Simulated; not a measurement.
# Rh3Hf, PBE: a self-consistent calculation at fixed positions

Program: an electronic-structure code (development build), plane waves with its own PAW datasets. The cell is strained, with displaced atoms. It was generated, and needn't be a real material.

## Input

Lengths are in Å, energies in eV and positions fractional. Keys for the starting density, mixing and convergence are left out.

```yaml
crystal:
  lattice:
    - [3.864255, -0.016684, -0.042629]
    - [-0.016684, 3.973028, -0.030683]
    - [-0.042629, -0.030683, 3.877436]
  atoms:
    - { symbol: Rh, position: [0.004169, 0.497982, 0.493593] }
    - { symbol: Rh, position: [0.503431, 0.006741, 0.495179] }
    - { symbol: Rh, position: [0.489332, 0.511432, 0.999144] }
    - { symbol: Hf, position: [0.005302, 0.002013, 0.982154] }
kpoints:
  mp_grid: { grid: [5, 5, 5], shift: [0.5, 0.5, 0.0] }
magnetization:
  spin_polarized: true
scf:
  occupations: { method: cold, width: 0.0214 }
hamiltonian:
  pseudopotentials: { kind: paw }
  xc: pbe
basis:
  ecutwfc: 420
```

## Result

- Free energy: -34932.8018 eV per cell, -8733.2004 eV per atom (its zero depends on the PAW datasets)
- Energy extrapolated to zero smearing: -34932.8018 eV per cell
- Valence electrons: 77
- k-points at the start of the run: 63
- Spin: collinear, with every site's spin moment under 0.01 μB

Electrons near each atom are the smooth valence density's integral over a sphere (radii in Å: Rh 1.40, Hf 1.40). The spheres may overlap, only waves up to 11 Å⁻¹ are summed, and the values aren't ionic charges.

| Atom | Electrons |
|---|---|
| Rh 1 | 16.47 |
| Rh 2 | 16.48 |
| Rh 3 | 16.48 |
| Hf 4 | 24.27 |

Long-wave Fourier components of the smooth valence density, as its integral over the cell times exp(-iG·r), in electrons:

| h k l | d, Å | Re | Im |
|---|---|---|---|
| 0 1 0 | 3.973 | 7.37 | -0.04 |
| 0 0 1 | 3.876 | 7.19 | 1.43 |
| 1 0 0 | 3.863 | 7.30 | -1.59 |
| 0 1 -1 | 2.796 | 6.43 | -0.83 |
| 1 -1 0 | 2.782 | 6.41 | 1.23 |
| 1 0 -1 | 2.767 | 6.33 | -2.86 |
| 1 1 0 | 2.758 | 6.48 | -0.04 |
| 0 1 1 | 2.753 | 6.39 | 2.94 |
| 1 0 1 | 2.707 | 6.40 | 0.51 |
| 1 1 -1 | 2.276 | 37.6 | -3.45 |
| 1 -1 -1 | 2.265 | 37.4 | -1.48 |
| 1 -1 1 | 2.255 | 37.2 | 2.80 |
| 1 1 1 | 2.219 | 36.6 | 0.85 |
| 0 2 0 | 1.986 | 31.7 | -1.64 |

This state isn't known to be the ground state.
